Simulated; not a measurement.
# CsCl6Re, PBE: a self-consistent calculation at fixed positions

Program: an electronic-structure code (development build), plane waves with its own PAW datasets. The cell is a crystal's, with a point defect. It was generated, and needn't be a real material.

## Input

Lengths are in Å, energies in eV and positions fractional. Keys for the starting density, mixing and convergence are left out.

```yaml
crystal:
  lattice:
    - [0.020743, 5.056953, 5.122977]
    - [5.067701, 0.001587, 5.142133]
    - [5.035456, 5.043865, 0.033832]
  atoms:
    - { symbol: Cs, position: [0.812295, 0.712511, 0.68548] }
    - { symbol: Cl, position: [0.780156, 0.211427, 0.235726] }
    - { symbol: Cl, position: [0.223694, 0.741273, 0.24315] }
    - { symbol: Cl, position: [0.243852, 0.763012, 0.788688] }
    - { symbol: Cl, position: [0.801962, 0.232222, 0.747642] }
    - { symbol: Cl, position: [0.207838, 0.239405, 0.794887] }
    - { symbol: Cl, position: [0.757453, 0.806722, 0.204321] }
    - { symbol: Re, position: [0.039123, 0.973112, 0.977637] }
kpoints:
  mp_grid: { grid: [3, 3, 3], shift: [0.0, 0.5, 0.0] }
magnetization:
  spin_polarized: false
scf:
  occupations: { method: fermi_dirac }
  lower_state_search: "off"
hamiltonian:
  pseudopotentials: { kind: paw }
  xc: pbe
basis:
  ecutwfc: 420
```

## Result

- Free energy: -23022.3356 eV per cell, -2877.7919 eV per atom (its zero depends on the PAW datasets)
- Energy extrapolated to zero smearing: -23022.1742 eV per cell
- Valence electrons: 66
- k-points at the start of the run: 14
- Spin: not polarised

Electrons near each atom are the smooth valence density's integral over a sphere (radii in Å: Cs 1.40, Cl 1.28, Re 1.40). The spheres may overlap, only waves up to 11 Å⁻¹ are summed, and the values aren't ionic charges.

| Atom | Electrons |
|---|---|
| Cs 1 | 6.71 |
| Cl 2 | 6.20 |
| Cl 3 | 6.28 |
| Cl 4 | 6.51 |
| Cl 5 | 6.23 |
| Cl 6 | 6.27 |
| Cl 7 | 6.24 |
| Re 8 | 14.03 |

Long-wave Fourier components of the smooth valence density, as its integral over the cell times exp(-iG·r), in electrons:

| h k l | d, Å | Re | Im |
|---|---|---|---|
| 1 1 1 | 5.874 | 20.1 | -5.70 |
| 0 1 0 | 5.872 | 15.4 | 7.89 |
| 1 0 0 | 5.842 | 20.5 | 3.04 |
| 0 0 1 | 5.822 | 15.1 | 7.22 |
| 1 1 0 | 5.115 | 17.3 | 0.47 |
| 1 0 1 | 5.050 | 16.6 | -1.20 |
| 0 1 1 | 5.041 | 17.8 | -0.28 |
| 1 2 1 | 3.609 | 5.10 | 6.50 |
| 2 1 1 | 3.599 | 5.81 | -3.81 |
| 0 1 -1 | 3.588 | 5.82 | 1.57 |
| 1 0 -1 | 3.572 | 3.90 | -8.22 |
| 1 -1 0 | 3.572 | 3.88 | -1.49 |
| 1 1 2 | 3.563 | 4.58 | 4.82 |
| 2 2 1 | 3.088 | 9.86 | 3.25 |

This state isn't known to be the ground state.
